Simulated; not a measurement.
# La4Br2N6C2, r2SCAN: a self-consistent calculation at fixed positions

Program: an electronic-structure code (development build), plane waves with its own PAW datasets. The cell is a known structure type with other elements put in, at an estimated volume. It was generated, and needn't be a real material.

## Input

Lengths are in Å, energies in eV and positions fractional. Keys for the starting density, mixing and convergence are left out.

```yaml
crystal:
  lattice:
    - [6.730717, 4.842443, 0.0]
    - [6.730717, -4.842443, 0.0]
    - [0.0, 0.0, -3.977493]
  atoms:
    - { symbol: La, position: [0.36132, 0.36132, 0.0] }
    - { symbol: La, position: [0.63868, 0.63868, 0.0] }
    - { symbol: La, position: [0.21113, 0.78887, 0.5] }
    - { symbol: La, position: [0.78887, 0.21113, 0.5] }
    - { symbol: Br, position: [0.12216, 0.12216, 0.0] }
    - { symbol: Br, position: [0.87784, 0.87784, 0.0] }
    - { symbol: "N", position: [0.3434, 0.6566, 0.0] }
    - { symbol: "N", position: [0.6566, 0.3434, 0.0] }
    - { symbol: "N", position: [0.4939, 0.1513, 0.5] }
    - { symbol: "N", position: [0.5061, 0.8487, 0.5] }
    - { symbol: "N", position: [0.1513, 0.4939, 0.5] }
    - { symbol: "N", position: [0.8487, 0.5061, 0.5] }
    - { symbol: C, position: [0.5, 0.0, 0.5] }
    - { symbol: C, position: [0.0, 0.5, 0.5] }
kpoints:
  mp_grid: { grid: [3, 3, 5], shift: [0.0, 0.0, 0.5] }
magnetization:
  spin_polarized: false
scf:
  occupations: { method: fermi_dirac }
  lower_state_search: "off"
hamiltonian:
  pseudopotentials: { kind: paw }
  xc: r2scan
basis:
  ecutwfc: 500
```

## Result

- Free energy: -33477.7527 eV per cell, -2391.2681 eV per atom (its zero depends on the PAW datasets)
- Energy extrapolated to zero smearing: -33477.7527 eV per cell
- Valence electrons: 96
- k-points at the start of the run: 12
- Spin: not polarised

Electrons near each atom are the smooth valence density's integral over a sphere (radii in Å: La 1.40, Br 1.40, N 1.02, C 1.06). The spheres may overlap, only waves up to 11 Å⁻¹ are summed, and the values aren't ionic charges.

| Atom | Electrons |
|---|---|
| La 1 | 8.24 |
| La 2 | 8.24 |
| La 3 | 8.25 |
| La 4 | 8.25 |
| Br 5 | 6.17 |
| Br 6 | 6.17 |
| N 7 | 4.89 |
| N 8 | 4.89 |
| N 9 | 5.35 |
| N 10 | 5.35 |
| N 11 | 5.35 |
| N 12 | 5.35 |
| C 13 | 5.15 |
| C 14 | 5.15 |

Long-wave Fourier components of the smooth valence density, as its integral over the cell times exp(-iG·r), in electrons:

| h k l | d, Å | Re | Im |
|---|---|---|---|
| 0 1 0 | 7.862 | -7.97 | 0.00 |
| 1 0 0 | 7.862 | -7.97 | 0.00 |
| 1 1 0 | 6.731 | 5.97 | 0.00 |
| 1 -1 0 | 4.842 | -7.77 | 0.00 |
| 1 2 0 | 4.071 | 10.5 | 0.00 |
| 2 1 0 | 4.071 | 10.5 | 0.00 |
| 0 0 1 | 3.978 | -4.55 | 0.00 |
| 0 2 0 | 3.931 | -4.51 | 0.00 |
| 2 0 0 | 3.931 | -4.51 | 0.00 |
| 0 1 1 | 3.549 | -4.96 | 0.00 |
| 0 1 -1 | 3.549 | -4.96 | 0.00 |
| 1 0 1 | 3.549 | -4.96 | 0.00 |
| 1 0 -1 | 3.549 | -4.96 | 0.00 |
| 1 1 1 | 3.424 | 11.1 | 0.00 |

This state isn't known to be the ground state.
